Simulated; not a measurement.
# TeCe2, PBE: a self-consistent calculation at fixed positions

Program: an electronic-structure code (development build), plane waves with its own PAW datasets. The cell is a known structure type with other elements put in, at an estimated volume. It was generated, and needn't be a real material.

## Input

Lengths are in Å, energies in eV and positions fractional. Keys for the starting density, mixing and convergence are left out.

```yaml
crystal:
  lattice:
    - [0.0, 3.871677, 3.871677]
    - [3.871677, 0.0, 3.871677]
    - [3.871677, 3.871677, 0.0]
  atoms:
    - { symbol: Te, position: [0.0, 0.0, 0.0] }
    - { symbol: Ce, position: [0.25, 0.25, 0.25] }
    - { symbol: Ce, position: [0.75, 0.75, 0.75] }
kpoints:
  mp_grid: { grid: [4, 4, 4], shift: [0.0, 0.0, 0.0] }
magnetization:
  spin_polarized: false
scf:
  occupations: { method: methfessel_paxton, width: 0.0168 }
  lower_state_search: "off"
hamiltonian:
  pseudopotentials: { kind: paw }
  xc: pbe
basis:
  ecutwfc: 420
```

## Result

- Free energy: -20132.0788 eV per cell, -6710.6929 eV per atom (its zero depends on the PAW datasets)
- Energy extrapolated to zero smearing: -20132.0789 eV per cell
- Valence electrons: 40
- k-points at the start of the run: 8
- Spin: not polarised

Electrons near each atom are the smooth valence density's integral over a sphere (radii in Å: Te 1.40, Ce 1.40). The spheres may overlap, only waves up to 11 Å⁻¹ are summed, and the values aren't ionic charges.

| Atom | Electrons |
|---|---|
| Te 1 | 14.16 |
| Ce 2 | 9.31 |
| Ce 3 | 9.31 |

Long-wave Fourier components of the smooth valence density, as its integral over the cell times exp(-iG·r), in electrons:

| h k l | d, Å | Re | Im |
|---|---|---|---|
| 0 1 0 | 4.471 | 12.2 | 0.00 |
| 1 0 0 | 4.471 | 12.2 | 0.00 |
| 1 1 1 | 4.471 | 12.2 | 0.00 |
| 0 0 1 | 4.471 | 12.2 | 0.00 |
| 0 1 1 | 3.872 | -1.49 | 0.00 |
| 1 0 1 | 3.872 | -1.49 | 0.00 |
| 1 1 0 | 3.872 | -1.49 | 0.00 |
| 1 1 2 | 2.738 | 16.4 | 0.00 |
| 1 -1 0 | 2.738 | 16.4 | 0.00 |
| 0 1 -1 | 2.738 | 16.4 | 0.00 |
| 1 0 -1 | 2.738 | 16.4 | 0.00 |
| 1 2 1 | 2.738 | 16.4 | 0.00 |
| 2 1 1 | 2.738 | 16.4 | 0.00 |
| 1 2 2 | 2.335 | 7.15 | 0.00 |

This state isn't known to be the ground state.
